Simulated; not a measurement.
# Mg2Te2Sr, PBE: a self-consistent calculation at fixed positions

Program: an electronic-structure code (development build), plane waves with its own PAW datasets. The cell is a known structure type with other elements put in, at an estimated volume. It was generated, and needn't be a real material.

## Input

Lengths are in Å, energies in eV and positions fractional. Keys for the starting density, mixing and convergence are left out.

```yaml
crystal:
  lattice:
    - [4.899203, 0.0, 0.0]
    - [-2.449602, 4.242835, 0.0]
    - [0.0, 0.0, 8.161864]
  atoms:
    - { symbol: Mg, position: [0.3333, 0.6667, 0.6286] }
    - { symbol: Mg, position: [0.6667, 0.3333, 0.3714] }
    - { symbol: Te, position: [0.3333, 0.6667, 0.2571] }
    - { symbol: Te, position: [0.6667, 0.3333, 0.7429] }
    - { symbol: Sr, position: [0.0, 0.0, 0.0] }
kpoints:
  mp_grid: { grid: [4, 4, 3], shift: [0.0, 0.0, 0.5] }
magnetization:
  spin_polarized: false
scf:
  occupations: { method: methfessel_paxton, width: 0.0444 }
  lower_state_search: "off"
hamiltonian:
  pseudopotentials: { kind: paw }
  xc: pbe
basis:
  ecutwfc: 420
```

## Result

- Free energy: -21354.9445 eV per cell, -4270.9889 eV per atom (its zero depends on the PAW datasets)
- Energy extrapolated to zero smearing: -21354.9434 eV per cell
- Valence electrons: 62
- k-points at the start of the run: 17
- Spin: not polarised

Electrons near each atom are the smooth valence density's integral over a sphere (radii in Å: Mg 1.40, Te 1.40, Sr 1.40). The spheres may overlap, only waves up to 11 Å⁻¹ are summed, and the values aren't ionic charges.

| Atom | Electrons |
|---|---|
| Mg 1 | 8.79 |
| Mg 2 | 8.79 |
| Te 3 | 14.13 |
| Te 4 | 14.13 |
| Sr 5 | 7.97 |

Long-wave Fourier components of the smooth valence density, as its integral over the cell times exp(-iG·r), in electrons:

| h k l | d, Å | Re | Im |
|---|---|---|---|
| 0 0 1 | 8.162 | -5.52 | 0.00 |
| 1 -1 0 | 4.243 | -13.7 | 0.00 |
| 0 1 0 | 4.243 | -13.7 | 0.00 |
| 1 0 0 | 4.243 | -13.7 | 0.00 |
| 0 0 2 | 4.081 | -18.1 | 0.00 |
| 1 -1 1 | 3.765 | 21.2 | 0.00 |
| 1 -1 -1 | 3.765 | 1.91 | 0.00 |
| 0 1 1 | 3.765 | 21.2 | 0.00 |
| 0 1 -1 | 3.765 | 1.90 | 0.00 |
| 1 0 1 | 3.765 | 1.90 | 0.00 |
| 1 0 -1 | 3.765 | 21.2 | 0.00 |
| 1 -1 2 | 2.941 | 24.6 | 0.00 |
| 1 -1 -2 | 2.941 | 3.41 | 0.00 |
| 0 1 2 | 2.941 | 24.6 | 0.00 |

This state isn't known to be the ground state.
